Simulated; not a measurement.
# Ca2IP, a composed functional: a self-consistent calculation at fixed positions

Program: an electronic-structure code (development build), plane waves with its own PAW datasets. The cell matches entry 1538036 of the Crystallography Open Database, at 1.041 times its volume per atom.

## Input

Lengths are in Å, energies in eV and positions fractional. Keys for the starting density, mixing and convergence are left out.

```yaml
crystal:
  lattice:
    - [4.367723, 0.0, 0.0]
    - [-2.183862, 3.78256, 0.0]
    - [-2.183862, 1.260853, 7.495732]
  atoms:
    - { symbol: Ca, position: [0.2297, 0.7703, 0.6891] }
    - { symbol: Ca, position: [0.7703, 0.2297, 0.3109] }
    - { symbol: I, position: [0.0, 0.0, 0.0] }
    - { symbol: P, position: [0.5, 0.5, 0.5] }
kpoints:
  mp_grid: { grid: [5, 5, 3], shift: [0.0, 0.0, 0.5] }
magnetization:
  spin_polarized: false
scf:
  occupations: { method: fermi_dirac }
  lower_state_search: "off"
hamiltonian:
  pseudopotentials: { kind: paw }
  xc: { exchange: r2scan, correlation: pbe }
basis:
  ecutwfc: 500
```

## Result

- Free energy: -11937.0894 eV per cell, -2984.2723 eV per atom (its zero depends on the PAW datasets)
- Energy extrapolated to zero smearing: -11937.0894 eV per cell
- Valence electrons: 42
- k-points at the start of the run: 24
- Spin: not polarised

Electrons near each atom are the smooth valence density's integral over a sphere (radii in Å: Ca 1.40, I 1.40, P 1.39). The spheres may overlap, only waves up to 11 Å⁻¹ are summed, and the values aren't ionic charges.

| Atom | Electrons |
|---|---|
| Ca 1 | 8.37 |
| Ca 2 | 8.37 |
| I 3 | 15.15 |
| P 4 | 4.56 |

Long-wave Fourier components of the smooth valence density, as its integral over the cell times exp(-iG·r), in electrons:

| h k l | d, Å | Re | Im |
|---|---|---|---|
| 0 0 1 | 7.496 | 4.34 | 0.00 |
| 0 0 2 | 3.748 | 5.43 | 0.00 |
| 0 1 0 | 3.730 | 10.8 | 0.00 |
| 1 0 0 | 3.730 | 10.8 | 0.00 |
| 1 -1 -1 | 3.730 | 10.8 | 0.00 |
| 1 -1 0 | 3.585 | 2.00 | 0.00 |
| 0 1 1 | 3.585 | 2.00 | 0.00 |
| 1 0 -1 | 3.585 | 2.00 | 0.00 |
| 0 1 -1 | 3.138 | 22.6 | 0.00 |
| 1 0 1 | 3.138 | 22.6 | 0.00 |
| 1 -1 -2 | 3.138 | 22.6 | 0.00 |
| 0 1 2 | 2.895 | 14.7 | 0.00 |
| 1 0 -2 | 2.895 | 14.7 | 0.00 |
| 1 -1 1 | 2.895 | 14.7 | 0.00 |

This state isn't known to be the ground state.
